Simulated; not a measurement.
# Ti2Ge2Tb2, PBEsol: a self-consistent calculation at fixed positions

Program: an electronic-structure code (development build), plane waves with its own PAW datasets. The cell is a known structure type with other elements put in, at an estimated volume. It was generated, and needn't be a real material.

## Input

Lengths are in Å, energies in eV and positions fractional. Keys for the starting density, mixing and convergence are left out.

```yaml
crystal:
  lattice:
    - [4.036875, 0.0, 0.0]
    - [0.0, 4.036875, 0.0]
    - [0.0, 0.0, 7.597833]
  atoms:
    - { symbol: Ti, position: [0.75, 0.25, 0.0] }
    - { symbol: Ti, position: [0.25, 0.75, 0.0] }
    - { symbol: Ge, position: [0.25, 0.25, 0.2324] }
    - { symbol: Ge, position: [0.75, 0.75, 0.7676] }
    - { symbol: Tb, position: [0.25, 0.25, 0.6519] }
    - { symbol: Tb, position: [0.75, 0.75, 0.3481] }
kpoints:
  mp_grid: { grid: [5, 5, 3], shift: [0.0, 0.0, 0.5] }
magnetization:
  spin_polarized: false
scf:
  occupations: { method: fermi_dirac }
  lower_state_search: "off"
hamiltonian:
  pseudopotentials: { kind: paw }
  xc: pbesol
basis:
  ecutwfc: 420
```

## Result

- Free energy: -33123.3876 eV per cell, -5520.5646 eV per atom (its zero depends on the PAW datasets)
- Energy extrapolated to zero smearing: -33122.5329 eV per cell
- Valence electrons: 90
- k-points at the start of the run: 12
- Spin: not polarised

Electrons near each atom are the smooth valence density's integral over a sphere (radii in Å: Ti 1.40, Ge 1.40, Tb 1.40). The spheres may overlap, only waves up to 11 Å⁻¹ are summed, and the values aren't ionic charges.

| Atom | Electrons |
|---|---|
| Ti 1 | 10.98 |
| Ti 2 | 10.98 |
| Ge 3 | 13.19 |
| Ge 4 | 13.19 |
| Tb 5 | 16.91 |
| Tb 6 | 16.91 |

Long-wave Fourier components of the smooth valence density, as its integral over the cell times exp(-iG·r), in electrons:

| h k l | d, Å | Re | Im |
|---|---|---|---|
| 0 0 1 | 7.598 | 4.88 | 0.00 |
| 0 0 2 | 3.799 | -13.4 | 0.00 |
| 0 1 1 | 3.565 | 0.24 | 0.00 |
| 0 1 -1 | 3.565 | -0.24 | 0.00 |
| 1 0 1 | 3.565 | 0.24 | 0.00 |
| 1 0 -1 | 3.565 | -0.24 | 0.00 |
| 1 1 0 | 2.854 | -27.4 | 0.00 |
| 1 -1 0 | 2.854 | 27.4 | 0.00 |
| 0 1 2 | 2.767 | -24.5 | 0.00 |
| 0 1 -2 | 2.767 | 24.5 | 0.00 |
| 1 0 2 | 2.767 | -24.5 | 0.00 |
| 1 0 -2 | 2.767 | 24.5 | 0.00 |
| 1 1 1 | 2.672 | 23.4 | 0.00 |
| 1 1 -1 | 2.672 | 23.4 | 0.00 |

This state isn't known to be the ground state.
